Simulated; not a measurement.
# ScK, BLYP: a self-consistent calculation at fixed positions

Program: an electronic-structure code (development build), plane waves with its own PAW datasets. The cell is a known structure type with other elements put in, at an estimated volume, with no exact symmetry. It was generated, and needn't be a real material.

## Input

Lengths are in Å, energies in eV and positions fractional. Keys for the starting density, mixing and convergence are left out.

```yaml
crystal:
  lattice:
    - [-0.04584545, 3.02885562, 3.0563924]
    - [3.04017172, -0.06280166, 3.0733486]
    - [2.94001218, 2.94565229, 0.03735788]
  atoms:
    - { symbol: Sc, position: [0.993331, 0.001102, 0.026519] }
    - { symbol: K, position: [0.49026, 0.496338, 0.512018] }
kpoints:
  mp_grid: { grid: [5, 5, 5], shift: [0.5, 0.5, 0.5] }
magnetization:
  spin_polarized: false
scf:
  occupations: { method: fermi_dirac, width: 0.0738 }
  lower_state_search: "off"
hamiltonian:
  pseudopotentials: { kind: paw }
  xc: blyp
basis:
  ecutwfc: 420
```

## Result

- Free energy: -3682.2117 eV per cell, -1841.1058 eV per atom (its zero depends on the PAW datasets)
- Energy extrapolated to zero smearing: -3682.2034 eV per cell
- Valence electrons: 20
- k-points at the start of the run: 63
- Spin: not polarised

Electrons near each atom are the smooth valence density's integral over a sphere (radii in Å: Sc 1.40, K 1.40). The spheres may overlap, only waves up to 11 Å⁻¹ are summed, and the values aren't ionic charges.

| Atom | Electrons |
|---|---|
| Sc 1 | 9.45 |
| K 2 | 8.06 |

Long-wave Fourier components of the smooth valence density, as its integral over the cell times exp(-iG·r), in electrons:

| h k l | d, Å | Re | Im |
|---|---|---|---|
| 0 1 0 | 3.563 | 1.43 | -0.18 |
| 1 0 0 | 3.537 | 1.42 | -0.05 |
| 1 1 1 | 3.465 | 1.33 | -0.96 |
| 0 0 1 | 3.408 | 1.29 | -0.73 |
| 1 1 0 | 3.046 | 11.3 | 0.64 |
| 1 0 1 | 3.016 | 11.2 | -0.85 |
| 0 1 1 | 3.010 | 11.1 | -1.34 |
| 1 -1 0 | 2.184 | 8.17 | 0.36 |
| 1 2 1 | 2.161 | 8.01 | -0.53 |
| 2 1 1 | 2.151 | 7.98 | -0.17 |
| 0 1 -1 | 2.135 | 7.86 | 1.06 |
| 1 0 -1 | 2.122 | 7.74 | 1.39 |
| 1 1 2 | 2.081 | 7.44 | -1.51 |
| 0 2 1 | 1.850 | 1.10 | -0.59 |

This state isn't known to be the ground state.
